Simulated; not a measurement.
# Ag2Te4Ga2, BLYP: a self-consistent calculation at fixed positions

Program: an electronic-structure code (development build), plane waves with its own PAW datasets. The cell matches entry 1509354 of the Crystallography Open Database, at 1.020 times its volume per atom.

## Input

Lengths are in Å, energies in eV and positions fractional. Keys for the starting density, mixing and convergence are left out.

```yaml
crystal:
  lattice:
    - [-3.16534609, 3.16534609, 6.01053312]
    - [3.16534609, -3.16534609, 6.01053312]
    - [3.16534609, 3.16534609, -6.01053312]
  atoms:
    - { symbol: Ag, position: [0.0, 0.0, 0.0] }
    - { symbol: Ag, position: [0.75, 0.25, 0.5] }
    - { symbol: Te, position: [0.375, 0.385, 0.51] }
    - { symbol: Te, position: [0.615, 0.125, 0.99] }
    - { symbol: Te, position: [0.875, 0.865, 0.49] }
    - { symbol: Te, position: [0.135, 0.625, 0.01] }
    - { symbol: Ga, position: [0.5, 0.5, 0.0] }
    - { symbol: Ga, position: [0.25, 0.75, 0.5] }
kpoints:
  mp_grid: { grid: [3, 3, 4], shift: [0.0, 0.0, 0.0] }
magnetization:
  spin_polarized: false
scf:
  occupations: { method: tetrahedron }
  lower_state_search: "off"
hamiltonian:
  pseudopotentials: { kind: paw }
  xc: blyp
basis:
  ecutwfc: 420
```

## Result

- Free energy: -50788.3948 eV per cell, -6348.5493 eV per atom (its zero depends on the PAW datasets)
- Valence electrons: 128
- k-points at the start of the run: 14
- Spin: not polarised

Electrons near each atom are the smooth valence density's integral over a sphere (radii in Å: Ag 1.40, Te 1.40, Ga 1.40). The spheres may overlap, only waves up to 11 Å⁻¹ are summed, and the values aren't ionic charges.

| Atom | Electrons |
|---|---|
| Ag 1 | 18.14 |
| Ag 2 | 18.14 |
| Te 3 | 14.22 |
| Te 4 | 14.22 |
| Te 5 | 14.22 |
| Te 6 | 14.22 |
| Ga 7 | 12.00 |
| Ga 8 | 12.00 |

Long-wave Fourier components of the smooth valence density, as its integral over the cell times exp(-iG·r), in electrons:

| h k l | d, Å | Re | Im |
|---|---|---|---|
| 0 1 0 | 5.601 | 4.13 | -4.13 |
| 0 1 -1 | 5.601 | 4.13 | 4.13 |
| 1 0 0 | 5.601 | 4.13 | 4.13 |
| 1 0 -1 | 5.601 | 4.13 | -4.13 |
| 0 2 -1 | 3.590 | 48.1 | -43.2 |
| 1 1 0 | 3.590 | 48.1 | 43.2 |
| 2 0 -1 | 3.590 | 48.1 | -43.2 |
| 1 1 -2 | 3.590 | 48.1 | 43.2 |
| 1 2 -1 | 3.386 | 5.06 | 5.06 |
| 1 2 -2 | 3.386 | 5.06 | -5.06 |
| 2 1 -1 | 3.386 | 5.06 | -5.06 |
| 2 1 -2 | 3.386 | 5.06 | 5.06 |
| 1 -1 -1 | 3.165 | 5.64 | 0.00 |
| 1 -1 1 | 3.165 | 5.64 | 0.00 |

This state isn't known to be the ground state.
